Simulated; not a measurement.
# Ca2Ni2N2, a composed functional: a self-consistent calculation at fixed positions

Program: an electronic-structure code (development build), plane waves with its own PAW datasets. The cell is strained, with displaced atoms. It was generated, and needn't be a real material.

## Input

Lengths are in Å, energies in eV and positions fractional. Keys for the starting density, mixing and convergence are left out.

```yaml
crystal:
  lattice:
    - [3.546917, 0.048429, -0.004924]
    - [0.048429, 3.579371, -0.025862]
    - [-0.009639, -0.050625, 7.044497]
  atoms:
    - { symbol: Ca, position: [0.009391, 0.001221, 0.250184] }
    - { symbol: Ca, position: [0.005662, 0.005515, 0.747662] }
    - { symbol: Ni, position: [0.499787, 0.485753, 0.993198], spin: 2.0 }
    - { symbol: Ni, position: [0.500628, 0.497495, 0.500407], spin: -2.0 }
    - { symbol: "N", position: [0.007185, 0.501423, 0.003835] }
    - { symbol: "N", position: [0.49934, 0.995608, 0.501601] }
kpoints:
  mp_grid: { grid: [5, 5, 3], shift: [0, 0, 0] }
magnetization:
  spin_polarized: true
scf:
  occupations: { method: gaussian, width: 0.0499 }
hamiltonian:
  pseudopotentials: { kind: paw }
  xc:
    exchange: pbe
    correlation: pbe
    exx: { coeff: 0.358, omega: 0.202 }
basis:
  ecutwfc: 420
```

## Result

- Free energy: -16081.8146 eV per cell, -2680.3024 eV per atom (its zero depends on the PAW datasets)
- Energy extrapolated to zero smearing: -16081.8146 eV per cell
- Valence electrons: 66
- k-points at the start of the run: 38
- Spin: collinear
- Total spin moment of the cell: about 0.0 μB

Electrons near each atom are the smooth valence density's integral over a sphere (radii in Å: Ca 1.40, Ni 1.38, N 1.02). The spheres may overlap, only waves up to 11 Å⁻¹ are summed, and the values aren't ionic charges. The spin moments are the program's own, from other spheres that don't overlap.

| Atom | Electrons | Spin moment, μB |
|---|---|---|
| Ca 1 | 8.58 | 0.00 |
| Ca 2 | 8.57 | 0.00 |
| Ni 3 | 18.39 | 0.91 |
| Ni 4 | 18.32 | -0.92 |
| N 5 | 5.08 | 0.07 |
| N 6 | 5.07 | -0.07 |

Long-wave Fourier components of the smooth valence density, as its integral over the cell times exp(-iG·r), in electrons:

| h k l | d, Å | Re | Im |
|---|---|---|---|
| 0 0 1 | 7.044 | -0.15 | 0.71 |
| 0 1 0 | 3.578 | -16.3 | -1.67 |
| 1 0 0 | 3.546 | -16.4 | -0.78 |
| 0 0 2 | 3.522 | 24.1 | 0.74 |
| 0 1 -1 | 3.209 | -7.76 | -0.60 |
| 0 1 1 | 3.172 | -7.17 | -1.60 |
| 1 0 -1 | 3.170 | 7.51 | 0.54 |
| 1 0 1 | 3.164 | 7.11 | -1.00 |
| 1 1 0 | 2.554 | 28.8 | 0.70 |
| 0 1 -2 | 2.528 | -34.3 | 0.05 |
| 1 0 -2 | 2.502 | -34.0 | 1.54 |
| 1 0 2 | 2.496 | -33.8 | -0.89 |
| 0 1 2 | 2.492 | -33.6 | -1.99 |
| 1 -1 0 | 2.485 | 28.3 | -1.41 |

This state isn't known to be the ground state.
